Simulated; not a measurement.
# O2Sr2, PBE: a self-consistent calculation at fixed positions

Program: an electronic-structure code (development build), plane waves with its own PAW datasets. The cell is a known structure type with other elements put in, then strained and with its atoms displaced. It was generated, and needn't be a real material.

## Input

Lengths are in Å, energies in eV and positions fractional. Keys for the starting density, mixing and convergence are left out.

```yaml
crystal:
  lattice:
    - [3.773959, 0.0416, 0.064079]
    - [1.82636, -5.486406, 0.066078]
    - [-0.075985, 0.027699, -4.603437]
  atoms:
    - { symbol: O, position: [0.121724, 0.703151, 0.728938] }
    - { symbol: O, position: [0.886732, 0.307296, 0.2668] }
    - { symbol: Sr, position: [0.487317, 0.185722, 0.783994] }
    - { symbol: Sr, position: [0.602804, 0.808374, 0.227491] }
kpoints:
  mp_grid: { grid: [5, 3, 4], shift: [0.5, 0.5, 0.5] }
magnetization:
  spin_polarized: false
scf:
  occupations: { method: fermi_dirac }
  lower_state_search: "off"
hamiltonian:
  pseudopotentials: { kind: paw }
  xc: pbe
basis:
  ecutwfc: 420
```

## Result

- Free energy: -8224.6501 eV per cell, -2056.1625 eV per atom (its zero depends on the PAW datasets)
- Energy extrapolated to zero smearing: -8224.6501 eV per cell
- Valence electrons: 32
- k-points at the start of the run: 30
- Spin: not polarised

Electrons near each atom are the smooth valence density's integral over a sphere (radii in Å: O 0.95, Sr 1.40). The spheres may overlap, only waves up to 11 Å⁻¹ are summed, and the values aren't ionic charges.

| Atom | Electrons |
|---|---|
| O 1 | 5.42 |
| O 2 | 5.43 |
| Sr 3 | 7.96 |
| Sr 4 | 7.96 |

Long-wave Fourier components of the smooth valence density, as its integral over the cell times exp(-iG·r), in electrons:

| h k l | d, Å | Re | Im |
|---|---|---|---|
| 0 1 0 | 5.506 | 1.84 | 0.23 |
| 0 0 1 | 4.601 | 1.05 | -0.10 |
| 1 0 0 | 3.593 | -2.42 | 2.71 |
| 0 1 -1 | 3.553 | 0.74 | -0.97 |
| 1 1 0 | 3.544 | -3.15 | 1.72 |
| 0 1 1 | 3.509 | 1.48 | -0.01 |
| 1 0 -1 | 2.871 | -11.0 | 1.37 |
| 1 1 -1 | 2.857 | 12.6 | -1.73 |
| 1 0 1 | 2.794 | 6.43 | -0.54 |
| 1 1 1 | 2.760 | -14.8 | 2.45 |
| 0 2 0 | 2.753 | -12.6 | 0.24 |
| 1 -1 0 | 2.660 | -7.32 | 0.02 |
| 1 2 0 | 2.602 | -4.76 | -0.06 |
| 0 2 -1 | 2.376 | -9.12 | -0.10 |

This state isn't known to be the ground state.
